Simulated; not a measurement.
# Li2Ta2Ge2O10, a composed functional: a self-consistent calculation at fixed positions

Program: an electronic-structure code (development build), plane waves with its own PAW datasets. The cell is strained, with displaced atoms. It was generated, and needn't be a real material.

## Input

Lengths are in Å, energies in eV and positions fractional. Keys for the starting density, mixing and convergence are left out.

```yaml
crystal:
  lattice:
    - [3.848839, 4.139305, 0.010974]
    - [3.806875, -4.10014, -0.052951]
    - [3.768188, -0.03222, -6.578512]
  atoms:
    - { symbol: Li, position: [0.323479, 0.69626, 0.250705] }
    - { symbol: Li, position: [0.691539, 0.323624, 0.747992] }
    - { symbol: Ta, position: [0.99592, 0.994227, 0.998151] }
    - { symbol: Ta, position: [0.00929, 0.003585, 0.496971] }
    - { symbol: Ge, position: [0.366733, 0.633284, 0.757448] }
    - { symbol: Ge, position: [0.646272, 0.373083, 0.243422] }
    - { symbol: O, position: [0.072399, 0.933448, 0.248541] }
    - { symbol: O, position: [0.930796, 0.066184, 0.745293] }
    - { symbol: O, position: [0.697917, 0.68789, 0.14623] }
    - { symbol: O, position: [0.294152, 0.296067, 0.358333] }
    - { symbol: O, position: [0.303438, 0.293776, 0.851324] }
    - { symbol: O, position: [0.702698, 0.69138, 0.649921] }
    - { symbol: O, position: [0.243782, 0.765068, 0.937039] }
    - { symbol: O, position: [0.229702, 0.752856, 0.56518] }
    - { symbol: O, position: [0.759671, 0.236987, 0.063948] }
    - { symbol: O, position: [0.770806, 0.250841, 0.440897] }
kpoints:
  mp_grid: { grid: [4, 4, 3], shift: [0.5, 0.0, 0.0] }
magnetization:
  spin_polarized: false
scf:
  occupations: { method: gaussian, width: 0.1224 }
  lower_state_search: "off"
hamiltonian:
  pseudopotentials: { kind: paw }
  xc: { exchange: r2scan, correlation: pbe }
basis:
  ecutwfc: 500
```

## Result

- Free energy: -34599.5537 eV per cell, -2162.4721 eV per atom (its zero depends on the PAW datasets)
- Energy extrapolated to zero smearing: -34599.5537 eV per cell
- Valence electrons: 120
- k-points at the start of the run: 24
- Spin: not polarised

Electrons near each atom are the smooth valence density's integral over a sphere (radii in Å: Li 1.40, Ta 1.40, Ge 1.40, O 0.95). The spheres may overlap, only waves up to 11 Å⁻¹ are summed, and the values aren't ionic charges.

| Atom | Electrons |
|---|---|
| Li 1 | 3.06 |
| Li 2 | 3.21 |
| Ta 3 | 11.51 |
| Ta 4 | 11.74 |
| Ge 5 | 14.84 |
| Ge 6 | 15.12 |
| O 7 | 5.83 |
| O 8 | 5.85 |
| O 9 | 6.00 |
| O 10 | 5.85 |
| O 11 | 5.87 |
| O 12 | 5.86 |
| O 13 | 5.83 |
| O 14 | 5.79 |
| O 15 | 5.82 |
| O 16 | 5.78 |

Long-wave Fourier components of the smooth valence density, as its integral over the cell times exp(-iG·r), in electrons:

| h k l | d, Å | Re | Im |
|---|---|---|---|
| 0 0 1 | 6.557 | 0.72 | 0.36 |
| 1 0 0 | 5.204 | 7.74 | 0.27 |
| 1 0 1 | 5.154 | 15.5 | 0.05 |
| 0 1 1 | 5.149 | -16.7 | 1.18 |
| 0 1 0 | 5.120 | 5.37 | 0.18 |
| 1 -1 0 | 4.119 | 18.3 | -1.52 |
| 1 1 1 | 3.828 | -1.25 | 0.83 |
| 1 -1 -1 | 3.513 | 23.2 | -0.53 |
| 1 0 -1 | 3.477 | -16.8 | 1.38 |
| 1 -1 1 | 3.464 | -23.5 | 0.60 |
| 0 1 2 | 3.455 | 39.5 | 0.11 |
| 1 0 2 | 3.432 | 42.4 | -0.95 |
| 0 1 -1 | 3.428 | 14.6 | 0.72 |
| 1 1 0 | 3.311 | 50.8 | -2.97 |

This state isn't known to be the ground state.
